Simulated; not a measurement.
# Fe2SrRu2, HSE06: a self-consistent calculation at fixed positions

Program: an electronic-structure code (development build), plane waves with its own PAW datasets. The cell is a known structure type with other elements put in, at an estimated volume. It was generated, and needn't be a real material.

## Input

Lengths are in Å, energies in eV and positions fractional. Keys for the starting density, mixing and convergence are left out.

```yaml
crystal:
  lattice:
    - [0.0, 3.842089, 0.0]
    - [3.842089, 0.0, 0.0]
    - [1.921045, 1.921045, -5.30395]
  atoms:
    - { symbol: Fe, position: [0.375, 0.375, 0.25], spin: 4.0 }
    - { symbol: Fe, position: [0.625, 0.625, 0.75], spin: -4.0 }
    - { symbol: Sr, position: [0.0, 0.0, 0.0] }
    - { symbol: Ru, position: [0.75, 0.25, 0.5], spin: 2.0 }
    - { symbol: Ru, position: [0.25, 0.75, 0.5], spin: -2.0 }
kpoints:
  mp_grid: { grid: [5, 5, 4], shift: [0, 0, 0] }
magnetization:
  spin_polarized: true
scf:
  occupations: { method: fermi_dirac }
hamiltonian:
  pseudopotentials: { kind: paw }
  xc: hse06
basis:
  ecutwfc: 420
```

## Result

- Free energy: -24262.5981 eV per cell, -4852.5196 eV per atom (its zero depends on the PAW datasets)
- Energy extrapolated to zero smearing: -24262.5486 eV per cell
- Valence electrons: 74
- k-points at the start of the run: 51
- Spin: collinear
- Total spin moment of the cell: about 0.0 μB

Electrons near each atom are the smooth valence density's integral over a sphere (radii in Å: Fe 1.40, Sr 1.40, Ru 1.40). The spheres may overlap, only waves up to 11 Å⁻¹ are summed, and the values aren't ionic charges. The spin moments are the program's own, from other spheres that don't overlap.

| Atom | Electrons | Spin moment, μB |
|---|---|---|
| Fe 1 | 16.20 | 3.09 |
| Fe 2 | 16.20 | -3.09 |
| Sr 3 | 8.25 | 0.00 |
| Ru 4 | 15.65 | 0.00 |
| Ru 5 | 15.65 | 0.00 |

Long-wave Fourier components of the smooth valence density, as its integral over the cell times exp(-iG·r), in electrons:

| h k l | d, Å | Re | Im |
|---|---|---|---|
| 0 0 1 | 5.304 | -19.6 | 0.00 |
| 0 1 0 | 3.612 | -12.0 | 0.00 |
| 0 1 1 | 3.612 | -12.0 | 0.00 |
| 1 0 0 | 3.612 | -12.0 | 0.00 |
| 1 0 1 | 3.612 | -12.0 | 0.00 |
| 1 1 1 | 2.717 | 7.92 | 0.00 |
| 1 -1 0 | 2.717 | 7.91 | 0.00 |
| 0 0 2 | 2.652 | -0.17 | 0.00 |
| 0 1 2 | 2.602 | 18.6 | 0.00 |
| 0 1 -1 | 2.602 | 18.6 | 0.00 |
| 1 0 2 | 2.602 | 18.6 | 0.00 |
| 1 0 -1 | 2.602 | 18.6 | 0.00 |
| 1 1 0 | 2.418 | 18.6 | 0.00 |
| 1 1 2 | 2.418 | 18.6 | 0.00 |

This state isn't known to be the ground state.
